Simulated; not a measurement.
# Te2Fe2Rb2, revPBE: a self-consistent calculation at fixed positions

Program: an electronic-structure code (development build), plane waves with its own PAW datasets. The cell is a known structure type with other elements put in, then strained and with its atoms displaced. It was generated, and needn't be a real material.

## Input

Lengths are in Å, energies in eV and positions fractional. Keys for the starting density, mixing and convergence are left out.

```yaml
crystal:
  lattice:
    - [5.617034, -0.15028, -0.082344]
    - [-0.128559, 5.131479, -0.055465]
    - [-0.099947, -0.078697, 6.902589]
  atoms:
    - { symbol: Te, position: [0.255123, 0.996242, 0.289809] }
    - { symbol: Te, position: [0.743052, 0.993696, 0.700849] }
    - { symbol: Fe, position: [0.004146, 0.029715, 0.001761] }
    - { symbol: Fe, position: [0.467188, 0.008846, 0.003879] }
    - { symbol: Rb, position: [0.218654, 0.512925, 0.6822] }
    - { symbol: Rb, position: [0.750118, 0.497872, 0.294275] }
kpoints:
  mp_grid: { grid: [3, 4, 3], shift: [0.0, 0.5, 0.0] }
magnetization:
  spin_polarized: false
scf:
  occupations: { method: fermi_dirac }
  lower_state_search: "off"
hamiltonian:
  pseudopotentials: { kind: paw }
  xc: revpbe
basis:
  ecutwfc: 420
```

## Result

- Free energy: -29482.8477 eV per cell, -4913.8080 eV per atom (its zero depends on the PAW datasets)
- Energy extrapolated to zero smearing: -29482.6032 eV per cell
- Valence electrons: 82
- k-points at the start of the run: 18
- Spin: not polarised

Electrons near each atom are the smooth valence density's integral over a sphere (radii in Å: Te 1.40, Fe 1.40, Rb 1.40). The spheres may overlap, only waves up to 11 Å⁻¹ are summed, and the values aren't ionic charges.

| Atom | Electrons |
|---|---|
| Te 1 | 14.31 |
| Te 2 | 14.20 |
| Fe 3 | 15.49 |
| Fe 4 | 15.49 |
| Rb 5 | 7.48 |
| Rb 6 | 7.47 |

Long-wave Fourier components of the smooth valence density, as its integral over the cell times exp(-iG·r), in electrons:

| h k l | d, Å | Re | Im |
|---|---|---|---|
| 0 0 1 | 6.899 | 16.9 | -1.12 |
| 1 0 0 | 5.610 | 0.64 | -3.20 |
| 0 1 0 | 5.125 | 41.0 | -2.12 |
| 1 0 -1 | 4.418 | 12.5 | -4.20 |
| 1 0 1 | 4.290 | -12.3 | -1.94 |
| 0 1 -1 | 4.161 | 24.3 | -3.20 |
| 0 1 1 | 4.069 | 22.7 | -3.93 |
| 1 -1 0 | 3.886 | -1.96 | -1.51 |
| 1 1 0 | 3.689 | -1.68 | -4.66 |
| 0 0 2 | 3.450 | -0.74 | -3.11 |
| 1 -1 -1 | 3.390 | 29.8 | -1.98 |
| 1 -1 1 | 3.382 | -27.7 | -2.86 |
| 1 1 -1 | 3.304 | 28.6 | -4.45 |
| 1 1 1 | 3.205 | -27.1 | -6.51 |

This state isn't known to be the ground state.
